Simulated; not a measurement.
# Lu2B4C4Gd2In2, a composed functional: a self-consistent calculation at fixed positions

Program: an electronic-structure code (development build), plane waves with its own PAW datasets. The cell is a stack of two films. It was generated, and needn't be a real material.

## Input

Lengths are in Å, energies in eV and positions fractional. Keys for the starting density, mixing and convergence are left out.

```yaml
crystal:
  lattice:
    - [3.680985, 0.033389, 0.025908]
    - [0.041988, 4.788012, -0.022059]
    - [0.096597, -0.065403, 13.361622]
  atoms:
    - { symbol: Lu, position: [0.315552, 0.417942, 0.105805] }
    - { symbol: Lu, position: [0.340238, 0.914112, 0.321998] }
    - { symbol: B, position: [0.824515, 0.783095, 0.047698] }
    - { symbol: B, position: [0.859029, 0.550423, 0.264561] }
    - { symbol: B, position: [0.840223, 0.052882, 0.167444] }
    - { symbol: B, position: [0.839777, 0.272487, 0.380868] }
    - { symbol: C, position: [0.833846, 0.564753, 0.393133] }
    - { symbol: C, position: [0.845405, 0.743369, 0.18212] }
    - { symbol: C, position: [0.833742, 0.245771, 0.254102] }
    - { symbol: C, position: [0.822948, 0.074413, 0.037529] }
    - { symbol: Gd, position: [0.444551, 0.209972, 0.529671] }
    - { symbol: Gd, position: [0.456545, 0.198106, 0.780389] }
    - { symbol: In, position: [0.946017, 0.704546, 0.658284] }
    - { symbol: In, position: [0.94635, 0.709348, 0.90482] }
kpoints:
  mp_grid: { grid: [5, 4, 2], shift: [0.5, 0.5, 0.5] }
magnetization:
  spin_polarized: false
scf:
  occupations: { method: fermi_dirac, width: 0.065 }
  lower_state_search: "off"
hamiltonian:
  pseudopotentials: { kind: paw }
  xc:
    exchange: { pbe: { weight: 1.0, kappa: 0.567, mu: 0.235 } }
    correlation: pbe
basis:
  ecutwfc: 420
```

## Result

- Free energy: -60980.3240 eV per cell, -4355.7374 eV per atom (its zero depends on the PAW datasets)
- Energy extrapolated to zero smearing: -60979.8703 eV per cell
- Valence electrons: 140
- k-points at the start of the run: 20
- Spin: not polarised

Electrons near each atom are the smooth valence density's integral over a sphere (radii in Å: Lu 1.40, B 1.15, C 1.06, Gd 1.40, In 1.40). The spheres may overlap, only waves up to 11 Å⁻¹ are summed, and the values aren't ionic charges.

| Atom | Electrons |
|---|---|
| Lu 1 | 22.87 |
| Lu 2 | 22.93 |
| B 3 | 3.68 |
| B 4 | 4.07 |
| B 5 | 3.93 |
| B 6 | 3.61 |
| C 7 | 3.99 |
| C 8 | 4.36 |
| C 9 | 4.41 |
| C 10 | 4.03 |
| Gd 11 | 15.88 |
| Gd 12 | 15.81 |
| In 13 | 11.44 |
| In 14 | 11.67 |

Long-wave Fourier components of the smooth valence density, as its integral over the cell times exp(-iG·r), in electrons:

| h k l | d, Å | Re | Im |
|---|---|---|---|
| 0 0 1 | 13.360 | 2.32 | -18.0 |
| 0 0 2 | 6.680 | -12.4 | -5.12 |
| 0 1 0 | 4.787 | 2.31 | -7.07 |
| 0 1 -1 | 4.521 | -22.5 | 5.01 |
| 0 1 1 | 4.493 | -13.7 | 0.66 |
| 0 0 3 | 4.453 | 2.60 | -9.69 |
| 0 1 -2 | 3.909 | 2.44 | -32.1 |
| 0 1 2 | 3.873 | -26.7 | 16.2 |
| 1 0 0 | 3.680 | -14.6 | -19.0 |
| 1 0 1 | 3.561 | -3.35 | 4.98 |
| 1 0 -1 | 3.535 | 25.0 | -4.97 |
| 0 0 4 | 3.340 | -14.0 | -28.8 |
| 0 1 -3 | 3.276 | 35.2 | 18.3 |
| 0 1 3 | 3.245 | -6.06 | 43.6 |

This state isn't known to be the ground state.
